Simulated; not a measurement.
# TiCa15O16, LDA +U: a self-consistent calculation at fixed positions

Program: an electronic-structure code (development build), plane waves with its own PAW datasets. The cell is a crystal's, with a point defect. It was generated, and needn't be a real material.

## Input

Lengths are in Å, energies in eV and positions fractional. Keys for the starting density, mixing and convergence are left out.

```yaml
crystal:
  lattice:
    - [-4.77196714, 4.77196714, 4.77196714]
    - [4.77196714, -4.77196714, 4.77196714]
    - [4.77196714, 4.77196714, -4.77196714]
  atoms:
    - { symbol: Ti, position: [0.0, 0.0, 0.0], spin: 2.0 }
    - { symbol: Ca, position: [0.0, 0.25, 0.75] }
    - { symbol: Ca, position: [0.0, 0.5, 0.5] }
    - { symbol: Ca, position: [0.0, 0.75, 0.25] }
    - { symbol: Ca, position: [0.25, 0.0, 0.75] }
    - { symbol: Ca, position: [0.25, 0.25, 0.5] }
    - { symbol: Ca, position: [0.25, 0.5, 0.25] }
    - { symbol: Ca, position: [0.25, 0.75, 0.0] }
    - { symbol: Ca, position: [0.5, 0.0, 0.5] }
    - { symbol: Ca, position: [0.5, 0.25, 0.25] }
    - { symbol: Ca, position: [0.5, 0.5, 0.0] }
    - { symbol: Ca, position: [0.5, 0.75, 0.75] }
    - { symbol: Ca, position: [0.75, 0.0, 0.25] }
    - { symbol: Ca, position: [0.75, 0.25, 0.0] }
    - { symbol: Ca, position: [0.75, 0.5, 0.75] }
    - { symbol: Ca, position: [0.75, 0.75, 0.5] }
    - { symbol: O, position: [0.5, 0.5, 0.5] }
    - { symbol: O, position: [0.5, 0.75, 0.25] }
    - { symbol: O, position: [0.5, 0.0, 0.0] }
    - { symbol: O, position: [0.5, 0.25, 0.75] }
    - { symbol: O, position: [0.75, 0.5, 0.25] }
    - { symbol: O, position: [0.735775356, 0.735775356, 0.0] }
    - { symbol: O, position: [0.735775356, 0.0, 0.735775356] }
    - { symbol: O, position: [0.75, 0.25, 0.5] }
    - { symbol: O, position: [0.0, 0.5, 0.0] }
    - { symbol: O, position: [0.0, 0.735775356, 0.735775356] }
    - { symbol: O, position: [0.0, 0.0, 0.5] }
    - { symbol: O, position: [0.0, 0.264224644, 0.264224644] }
    - { symbol: O, position: [0.25, 0.5, 0.75] }
    - { symbol: O, position: [0.25, 0.75, 0.5] }
    - { symbol: O, position: [0.264224644, 0.0, 0.264224644] }
    - { symbol: O, position: [0.264224644, 0.264224644, 0.0] }
kpoints:
  mp_grid: { grid: [3, 3, 3], shift: [0.0, 0.0, 0.0] }
magnetization:
  spin_polarized: true
scf:
  occupations: { method: gaussian, width: 0.0587 }
hamiltonian:
  pseudopotentials: { kind: paw }
  xc: lda
  hubbard:
    projectors: all-electron-ortho-atomic
    sites: [{ species: Ti, l: d, u_eff: 4.49 }]
basis:
  ecutwfc: 420
```

## Result

- Free energy: -37977.9528 eV per cell, -1186.8110 eV per atom (its zero depends on the PAW datasets)
- Energy extrapolated to zero smearing: -37977.9528 eV per cell
- Valence electrons: 258
- k-points at the start of the run: 14 (the crystal's symmetry wasn't imposed)
- Spin: collinear

Electrons near each atom are the smooth valence density's integral over a sphere (radii in Å: Ti 1.40, Ca 1.40, O 0.95). The spheres may overlap, only waves up to 11 Å⁻¹ are summed, and the values aren't ionic charges. The spin moments are the program's own, from other spheres that don't overlap.

| Atom | Electrons | Spin moment, μB |
|---|---|---|
| Ti 1 | 10.48 | 1.53 |
| Ca 2 | 8.71 | 0.00 |
| Ca 3 | 8.80 | 0.00 |
| Ca 4 | 8.71 | 0.00 |
| Ca 5 | 8.71 | 0.00 |
| Ca 6 | 8.71 | 0.00 |
| Ca 7 | 8.71 | 0.00 |
| Ca 8 | 8.71 | 0.00 |
| Ca 9 | 8.80 | 0.00 |
| Ca 10 | 8.71 | 0.00 |
| Ca 11 | 8.80 | 0.00 |
| Ca 12 | 8.71 | 0.00 |
| Ca 13 | 8.71 | 0.00 |
| Ca 14 | 8.71 | 0.00 |
| Ca 15 | 8.71 | 0.00 |
| Ca 16 | 8.71 | 0.00 |
| O 17 | 5.64 | 0.00 |
| O 18 | 5.64 | 0.00 |
| O 19 | 5.64 | 0.00 |
| O 20 | 5.64 | 0.00 |
| O 21 | 5.64 | 0.00 |
| O 22 | 5.63 | -0.01 |
| O 23 | 5.63 | -0.01 |
| O 24 | 5.64 | 0.00 |
| O 25 | 5.64 | 0.00 |
| O 26 | 5.63 | -0.01 |
| O 27 | 5.64 | 0.00 |
| O 28 | 5.63 | -0.01 |
| O 29 | 5.64 | 0.00 |
| O 30 | 5.64 | 0.00 |
| O 31 | 5.63 | -0.01 |
| O 32 | 5.63 | -0.01 |

Eigenvalues of the Hubbard occupation matrices (spin up; spin down):

- Ti 1 3d: 0.04 0.12 0.12 0.98 0.98; 0.03 0.03 0.03 0.09 0.09

Long-wave Fourier components of the smooth valence density, as its integral over the cell times exp(-iG·r), in electrons:

| h k l | d, Å | Re | Im |
|---|---|---|---|
| 0 0 1 | 6.749 | -0.26 | 0.00 |
| 0 1 0 | 6.749 | -0.24 | 0.00 |
| 0 1 -1 | 6.749 | -0.24 | 0.00 |
| 1 0 0 | 6.749 | -0.26 | 0.00 |
| 1 0 -1 | 6.749 | -0.26 | 0.00 |
| 1 -1 0 | 6.749 | -0.24 | 0.00 |
| 1 1 -1 | 4.772 | 2.01 | 0.00 |
| 1 -1 1 | 4.772 | 2.01 | 0.00 |
| 1 -1 -1 | 4.772 | 2.01 | 0.00 |
| 0 1 1 | 3.896 | 0.06 | 0.00 |
| 0 1 -2 | 3.896 | 0.06 | 0.00 |
| 0 2 -1 | 3.896 | 0.10 | 0.00 |
| 1 0 1 | 3.896 | 0.02 | 0.00 |
| 1 0 -2 | 3.896 | 0.02 | 0.00 |

This state isn't known to be the ground state.
